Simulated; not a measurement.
# Cu2SrS2, BLYP: a self-consistent calculation at fixed positions

Program: an electronic-structure code (development build), plane waves with its own PAW datasets. The cell is a known structure type with other elements put in, at an estimated volume. It was generated, and needn't be a real material.

## Input

Lengths are in Å, energies in eV and positions fractional. Keys for the starting density, mixing and convergence are left out.

```yaml
crystal:
  lattice:
    - [2.028568, 3.513583, 0.0]
    - [-2.028568, 3.513583, 0.0]
    - [0.0, 0.0, 6.716929]
  atoms:
    - { symbol: Cu, position: [0.3333, 0.3334, 0.37649] }
    - { symbol: Cu, position: [0.6667, 0.6666, 0.62351] }
    - { symbol: Sr, position: [0.0, 0.0, 0.0] }
    - { symbol: S, position: [0.3333, 0.3334, 0.7463] }
    - { symbol: S, position: [0.6667, 0.6666, 0.2537] }
kpoints:
  mp_grid: { grid: [5, 5, 3], shift: [0.0, 0.0, 0.5] }
magnetization:
  spin_polarized: false
scf:
  occupations: { method: fermi_dirac }
  lower_state_search: "off"
hamiltonian:
  pseudopotentials: { kind: paw }
  xc: blyp
basis:
  ecutwfc: 420
```

## Result

- Free energy: -18642.9103 eV per cell, -3728.5821 eV per atom (its zero depends on the PAW datasets)
- Energy extrapolated to zero smearing: -18642.9103 eV per cell
- Valence electrons: 60
- k-points at the start of the run: 24
- Spin: not polarised

Electrons near each atom are the smooth valence density's integral over a sphere (radii in Å: Cu 1.40, Sr 1.40, S 1.32). The spheres may overlap, only waves up to 11 Å⁻¹ are summed, and the values aren't ionic charges.

| Atom | Electrons |
|---|---|
| Cu 1 | 18.35 |
| Cu 2 | 18.35 |
| Sr 3 | 8.11 |
| S 4 | 5.47 |
| S 5 | 5.47 |

Long-wave Fourier components of the smooth valence density, as its integral over the cell times exp(-iG·r), in electrons:

| h k l | d, Å | Re | Im |
|---|---|---|---|
| 0 0 1 | 6.717 | -17.5 | 0.00 |
| 1 0 0 | 3.514 | -13.4 | 0.00 |
| 1 1 0 | 3.514 | -13.4 | 0.00 |
| 0 1 0 | 3.514 | -13.4 | 0.00 |
| 0 0 2 | 3.358 | -0.56 | 0.00 |
| 1 0 1 | 3.113 | 2.39 | 0.00 |
| 1 0 -1 | 3.113 | 28.5 | 0.00 |
| 1 1 1 | 3.113 | 28.5 | 0.00 |
| 1 1 -1 | 3.113 | 2.39 | 0.00 |
| 0 1 1 | 3.113 | 2.40 | 0.00 |
| 0 1 -1 | 3.113 | 28.5 | 0.00 |
| 1 0 2 | 2.428 | 27.5 | 0.00 |
| 1 0 -2 | 2.428 | -17.7 | 0.00 |
| 1 1 2 | 2.428 | -17.7 | 0.00 |

This state isn't known to be the ground state.
